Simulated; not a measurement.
# Nd4Bi4, PBE: a self-consistent calculation at fixed positions

Program: an electronic-structure code (development build), plane waves with its own PAW datasets. The cell is disordered. It was generated, and needn't be a real material.

## Input

Lengths are in Å, energies in eV and positions fractional. Keys for the starting density, mixing and convergence are left out.

```yaml
crystal:
  lattice:
    - [6.020382, 0.482163, 0.016697]
    - [-0.480876, 6.272974, 1.047582]
    - [0.150663, -1.780175, 6.843914]
  atoms:
    - { symbol: Nd, position: [0.141874, 0.939235, 0.00756] }
    - { symbol: Nd, position: [0.641714, 0.207174, 0.90273] }
    - { symbol: Nd, position: [0.326341, 0.103681, 0.47766] }
    - { symbol: Nd, position: [0.626765, 0.685923, 0.666537] }
    - { symbol: Bi, position: [0.171687, 0.456412, 0.814424] }
    - { symbol: Bi, position: [0.825433, 0.272246, 0.417537] }
    - { symbol: Bi, position: [0.132806, 0.62742, 0.427876] }
    - { symbol: Bi, position: [0.705234, 0.675112, 0.121205] }
kpoints:
  mp_grid: { grid: [3, 3, 3], shift: [0.0, 0.5, 0.5] }
magnetization:
  spin_polarized: false
scf:
  occupations: { method: fermi_dirac }
  lower_state_search: "off"
hamiltonian:
  pseudopotentials: { kind: paw }
  xc: pbe
basis:
  ecutwfc: 420
```

## Result

- Free energy: -78905.9546 eV per cell, -9863.2443 eV per atom (its zero depends on the PAW datasets)
- Energy extrapolated to zero smearing: -78904.6985 eV per cell
- Valence electrons: 116
- k-points at the start of the run: 14
- Spin: not polarised

Electrons near each atom are the smooth valence density's integral over a sphere (radii in Å: Nd 1.40, Bi 1.40). The spheres may overlap, only waves up to 11 Å⁻¹ are summed, and the values aren't ionic charges.

| Atom | Electrons |
|---|---|
| Nd 1 | 11.52 |
| Nd 2 | 11.54 |
| Nd 3 | 11.56 |
| Nd 4 | 11.54 |
| Bi 5 | 12.95 |
| Bi 6 | 12.92 |
| Bi 7 | 12.92 |
| Bi 8 | 12.87 |

Long-wave Fourier components of the smooth valence density, as its integral over the cell times exp(-iG·r), in electrons:

| h k l | d, Å | Re | Im |
|---|---|---|---|
| 0 0 1 | 7.044 | -4.66 | 5.66 |
| 0 1 0 | 6.352 | -10.5 | 1.30 |
| 1 0 0 | 6.040 | 3.48 | 0.94 |
| 0 1 -1 | 4.944 | 1.17 | 11.7 |
| 1 0 1 | 4.595 | 3.46 | -1.53 |
| 1 0 -1 | 4.576 | -8.25 | 14.3 |
| 0 1 1 | 4.519 | 10.3 | 0.35 |
| 1 1 0 | 4.386 | -4.33 | -4.60 |
| 1 -1 0 | 4.368 | -8.16 | -6.08 |
| 1 1 -1 | 3.826 | 12.5 | 7.90 |
| 1 -1 1 | 3.825 | 3.38 | -2.47 |
| 1 1 1 | 3.628 | -2.67 | -1.95 |
| 1 -1 -1 | 3.608 | 23.4 | -6.60 |
| 0 0 2 | 3.522 | 18.4 | 14.7 |

This state isn't known to be the ground state.
